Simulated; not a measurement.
# Ce4N2Cl6, r2SCAN: a self-consistent calculation at fixed positions

Program: an electronic-structure code (development build), plane waves with its own PAW datasets. The cell matches entry 2230800 of the Crystallography Open Database, at 1.036 times its volume per atom.

## Input

Lengths are in Å, energies in eV and positions fractional. Keys for the starting density, mixing and convergence are left out.

```yaml
crystal:
  lattice:
    - [0.0, 0.0, 6.213349]
    - [6.882745, -3.486533, 3.106675]
    - [6.882745, 3.486533, -3.106675]
  atoms:
    - { symbol: Ce, position: [0.17747, 0.91642, 0.27136] }
    - { symbol: Ce, position: [0.82253, 0.08358, 0.72864] }
    - { symbol: Ce, position: [0.32253, 0.27136, 0.91642] }
    - { symbol: Ce, position: [0.67747, 0.72864, 0.08358] }
    - { symbol: "N", position: [0.25, 0.0, 0.0] }
    - { symbol: "N", position: [0.75, 0.0, 0.0] }
    - { symbol: Cl, position: [0.75, 0.5, 0.5] }
    - { symbol: Cl, position: [0.25, 0.5, 0.5] }
    - { symbol: Cl, position: [0.3163, 0.9842, 0.6168] }
    - { symbol: Cl, position: [0.6837, 0.0158, 0.3832] }
    - { symbol: Cl, position: [0.1837, 0.6168, 0.9842] }
    - { symbol: Cl, position: [0.8163, 0.3832, 0.0158] }
kpoints:
  mp_grid: { grid: [4, 3, 3], shift: [0.5, 0.0, 0.0] }
magnetization:
  spin_polarized: false
scf:
  occupations: { method: fermi_dirac }
  lower_state_search: standard
hamiltonian:
  pseudopotentials: { kind: paw }
  xc: r2scan
basis:
  ecutwfc: 500
```

## Result

- Free energy: -33657.2408 eV per cell, -2804.7701 eV per atom (its zero depends on the PAW datasets)
- Energy extrapolated to zero smearing: -33656.6870 eV per cell
- Valence electrons: 100
- k-points at the start of the run: 12
- Spin: not polarised

Electrons near each atom are the smooth valence density's integral over a sphere (radii in Å: Ce 1.40, N 1.02, Cl 1.28). The spheres may overlap, only waves up to 11 Å⁻¹ are summed, and the values aren't ionic charges.

| Atom | Electrons |
|---|---|
| Ce 1 | 9.30 |
| Ce 2 | 9.30 |
| Ce 3 | 9.30 |
| Ce 4 | 9.30 |
| N 5 | 4.89 |
| N 6 | 4.89 |
| Cl 7 | 6.28 |
| Cl 8 | 6.28 |
| Cl 9 | 6.24 |
| Cl 10 | 6.24 |
| Cl 11 | 6.24 |
| Cl 12 | 6.24 |

Long-wave Fourier components of the smooth valence density, as its integral over the cell times exp(-iG·r), in electrons:

| h k l | d, Å | Re | Im |
|---|---|---|---|
| 0 1 1 | 6.883 | 16.7 | 0.00 |
| 0 1 0 | 6.221 | 14.1 | 0.00 |
| 0 0 1 | 6.221 | 14.1 | 0.00 |
| 1 2 0 | 3.847 | 11.0 | 0.00 |
| 1 -1 -1 | 3.847 | 11.0 | 0.00 |
| 1 0 -2 | 3.847 | -11.0 | 0.00 |
| 1 1 1 | 3.847 | -11.0 | 0.00 |
| 0 2 1 | 3.833 | -9.11 | 0.00 |
| 0 1 2 | 3.833 | -9.11 | 0.00 |
| 0 1 -1 | 3.486 | -8.75 | 0.00 |
| 0 2 2 | 3.441 | 5.57 | 0.00 |
| 0 2 0 | 3.110 | 18.4 | 0.00 |
| 0 0 2 | 3.110 | 18.4 | 0.00 |
| 2 1 -1 | 3.107 | 19.6 | 0.00 |

This state isn't known to be the ground state.
